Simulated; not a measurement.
# Tb4Ge4Al2, r2SCAN: a self-consistent calculation at fixed positions

Program: an electronic-structure code (development build), plane waves with its own PAW datasets. The cell is a crystal's, with a point defect. It was generated, and needn't be a real material.

## Input

Lengths are in Å, energies in eV and positions fractional. Keys for the starting density, mixing and convergence are left out.

```yaml
crystal:
  lattice:
    - [7.170231, 0.033883, 0.08381]
    - [0.033883, 7.135018, -0.053737]
    - [0.051237, -0.032852, 4.387788]
  atoms:
    - { symbol: Tb, position: [0.158152, 0.680985, 0.50452] }
    - { symbol: Tb, position: [0.323687, 0.182244, 0.48226] }
    - { symbol: Tb, position: [0.822251, 0.315037, 0.496581] }
    - { symbol: Ge, position: [0.673648, 0.835021, 0.48091] }
    - { symbol: Ge, position: [0.636449, 0.123687, 0.996948] }
    - { symbol: Ge, position: [0.874632, 0.620423, 0.995984] }
    - { symbol: Tb, position: [0.385096, 0.862617, 0.9987] }
    - { symbol: Ge, position: [0.129458, 0.37736, 0.019932] }
    - { symbol: Al, position: [0.995797, 0.00211, 0.987873] }
    - { symbol: Al, position: [0.513574, 0.493859, 0.999878] }
kpoints:
  mp_grid: { grid: [3, 3, 4], shift: [0.5, 0.5, 0.0] }
magnetization:
  spin_polarized: false
scf:
  occupations: { method: fermi_dirac }
  lower_state_search: standard
hamiltonian:
  pseudopotentials: { kind: paw }
  xc: r2scan
basis:
  ecutwfc: 500
```

## Result

- Free energy: -58100.1571 eV per cell, -5810.0157 eV per atom (its zero depends on the PAW datasets)
- Energy extrapolated to zero smearing: -58099.8811 eV per cell
- Valence electrons: 138
- k-points at the start of the run: 19
- Spin: not polarised

Electrons near each atom are the smooth valence density's integral over a sphere (radii in Å: Tb 1.40, Ge 1.40, Al 1.40). The spheres may overlap, only waves up to 11 Å⁻¹ are summed, and the values aren't ionic charges.

| Atom | Electrons |
|---|---|
| Tb 1 | 16.90 |
| Tb 2 | 16.86 |
| Tb 3 | 16.84 |
| Ge 4 | 12.68 |
| Ge 5 | 13.18 |
| Ge 6 | 13.03 |
| Tb 7 | 17.15 |
| Ge 8 | 13.12 |
| Al 9 | 1.89 |
| Al 10 | 1.92 |

Long-wave Fourier components of the smooth valence density, as its integral over the cell times exp(-iG·r), in electrons:

| h k l | d, Å | Re | Im |
|---|---|---|---|
| 1 0 0 | 7.168 | -0.06 | -4.25 |
| 0 1 0 | 7.134 | 1.33 | -0.95 |
| 1 1 0 | 5.082 | -28.9 | -0.83 |
| 1 -1 0 | 5.032 | -38.7 | -0.32 |
| 0 0 1 | 4.386 | -3.06 | -3.61 |
| 1 0 1 | 3.781 | -5.46 | 1.42 |
| 0 1 -1 | 3.762 | 2.84 | 5.75 |
| 0 1 1 | 3.712 | -1.13 | 5.18 |
| 1 0 -1 | 3.703 | -3.56 | 0.44 |
| 2 0 0 | 3.584 | -25.9 | 2.34 |
| 0 2 0 | 3.567 | -30.1 | 1.40 |
| 1 -1 1 | 3.352 | -8.18 | 2.83 |
| 1 1 1 | 3.330 | -10.8 | -0.54 |
| 1 1 -1 | 3.311 | -9.95 | -7.93 |

This state isn't known to be the ground state.
